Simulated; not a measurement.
# NdBi2O4Br, r2SCAN: a self-consistent calculation at fixed positions

Program: an electronic-structure code (development build), plane waves with its own PAW datasets. The cell is a slab in vacuum. It was generated, and needn't be a real material.

## Input

Lengths are in Å, energies in eV and positions fractional. Keys for the starting density, mixing and convergence are left out.

```yaml
crystal:
  lattice:
    - [3.868273, 0.0, 0.0]
    - [0.02569, 4.01234, 0.0]
    - [0.0, 0.0, 19.750119]
  atoms:
    - { symbol: Nd, position: [0.992025, 0.969707, 0.177196], spin: 3.0 }
    - { symbol: Bi, position: [0.511052, 0.491204, 0.055857] }
    - { symbol: Bi, position: [0.433685, 0.476656, 0.316203] }
    - { symbol: O, position: [0.515123, 0.989404, 0.107723] }
    - { symbol: O, position: [0.971825, 0.526594, 0.110107] }
    - { symbol: O, position: [0.434802, 0.962618, 0.264509] }
    - { symbol: O, position: [0.994854, 0.47545, 0.262148] }
    - { symbol: Br, position: [0.922444, 0.988789, 0.424784] }
kpoints:
  mp_grid: { grid: [5, 5, 1], shift: [0.0, 0.5, 0.0] }
magnetization:
  spin_polarized: true
scf:
  occupations: { method: fermi_dirac }
hamiltonian:
  pseudopotentials: { kind: paw }
  xc: r2scan
basis:
  ecutwfc: 500
```

## Result

- Free energy: -37238.0639 eV per cell, -4654.7580 eV per atom (its zero depends on the PAW datasets)
- Energy extrapolated to zero smearing: -37238.0165 eV per cell
- Valence electrons: 75
- k-points at the start of the run: 13
- Spin: collinear
- Total spin moment of the cell: about 2.7 μB

Electrons near each atom are the smooth valence density's integral over a sphere (radii in Å: Nd 1.40, Bi 1.40, O 0.95, Br 1.40). The spheres may overlap, only waves up to 11 Å⁻¹ are summed, and the values aren't ionic charges. The spin moments are the program's own, from other spheres that don't overlap.

| Atom | Electrons | Spin moment, μB |
|---|---|---|
| Nd 1 | 11.53 | 2.87 |
| Bi 2 | 12.81 | 0.00 |
| Bi 3 | 12.77 | 0.00 |
| O 4 | 5.73 | -0.01 |
| O 5 | 5.76 | -0.01 |
| O 6 | 5.68 | -0.04 |
| O 7 | 5.73 | -0.03 |
| Br 8 | 5.94 | -0.24 |

Long-wave Fourier components of the smooth valence density, as its integral over the cell times exp(-iG·r), in electrons:

| h k l | d, Å | Re | Im |
|---|---|---|---|
| 0 0 1 | 19.750 | 15.9 | -53.4 |
| 0 0 2 | 9.875 | -12.0 | -13.1 |
| 0 0 3 | 6.583 | 3.56 | -9.52 |
| 0 0 4 | 4.938 | -2.99 | -15.8 |
| 0 1 0 | 4.012 | -6.93 | 1.57 |
| 0 0 5 | 3.950 | -15.1 | -8.87 |
| 0 1 1 | 3.932 | -4.03 | 4.18 |
| 0 1 -1 | 3.932 | -6.58 | -1.35 |
| 1 0 0 | 3.868 | -6.07 | -1.35 |
| 1 0 1 | 3.796 | -8.08 | 3.52 |
| 1 0 -1 | 3.796 | -2.02 | 0.24 |
| 0 1 2 | 3.717 | -0.69 | -4.41 |
| 0 1 -2 | 3.717 | -6.23 | 3.55 |
| 1 0 2 | 3.602 | -1.38 | 1.82 |

This state isn't known to be the ground state. An open f shell has many self-consistent states, and a run often ends in a higher one.
